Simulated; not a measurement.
# TaCuN2, BLYP: a self-consistent calculation at fixed positions

Program: an electronic-structure code (development build), plane waves with its own PAW datasets. The cell is disordered. It was generated, and needn't be a real material.

## Input

Lengths are in Å, energies in eV and positions fractional. Keys for the starting density, mixing and convergence are left out.

```yaml
crystal:
  lattice:
    - [3.552269, 0.280172, -0.223713]
    - [0.003269, 3.620666, -0.107317]
    - [0.138805, -0.615966, 4.307582]
  atoms:
    - { symbol: Ta, position: [0.344775, 0.932579, 0.252346] }
    - { symbol: Cu, position: [0.856858, 0.395278, 0.956415] }
    - { symbol: "N", position: [0.342602, 0.42121, 0.694127] }
    - { symbol: "N", position: [0.92871, 0.582112, 0.497334] }
kpoints:
  mp_grid: { grid: [5, 5, 4], shift: [0.0, 0.0, 0.0] }
magnetization:
  spin_polarized: false
scf:
  occupations: { method: fermi_dirac, width: 0.0141 }
  lower_state_search: "off"
hamiltonian:
  pseudopotentials: { kind: paw }
  xc: blyp
basis:
  ecutwfc: 420
```

## Result

- Free energy: -17355.9790 eV per cell, -4338.9948 eV per atom (its zero depends on the PAW datasets)
- Energy extrapolated to zero smearing: -17355.9784 eV per cell
- Valence electrons: 42
- k-points at the start of the run: 51
- Spin: not polarised

Electrons near each atom are the smooth valence density's integral over a sphere (radii in Å: Ta 1.40, Cu 1.40, N 1.02). The spheres may overlap, only waves up to 11 Å⁻¹ are summed, and the values aren't ionic charges.

| Atom | Electrons |
|---|---|
| Ta 1 | 10.73 |
| Cu 2 | 18.70 |
| N 3 | 4.61 |
| N 4 | 4.56 |

Long-wave Fourier components of the smooth valence density, as its integral over the cell times exp(-iG·r), in electrons:

| h k l | d, Å | Re | Im |
|---|---|---|---|
| 0 0 1 | 4.288 | 10.2 | -0.68 |
| 0 1 0 | 3.559 | -11.8 | -6.27 |
| 1 0 0 | 3.557 | 6.74 | 4.42 |
| 0 1 -1 | 2.997 | -13.8 | 1.94 |
| 1 0 -1 | 2.776 | 11.6 | 6.30 |
| 1 0 1 | 2.701 | 1.06 | 13.8 |
| 1 1 0 | 2.616 | -3.70 | -15.8 |
| 0 1 1 | 2.537 | -1.36 | -18.7 |
| 1 -1 0 | 2.426 | -15.7 | -6.66 |
| 1 1 -1 | 2.392 | 6.00 | -14.4 |
| 1 -1 1 | 2.204 | -13.2 | 1.30 |
| 0 0 2 | 2.144 | 6.80 | 4.89 |
| 1 1 1 | 2.103 | -0.65 | -11.3 |
| 1 -1 -1 | 2.030 | -8.07 | -2.95 |

This state isn't known to be the ground state.
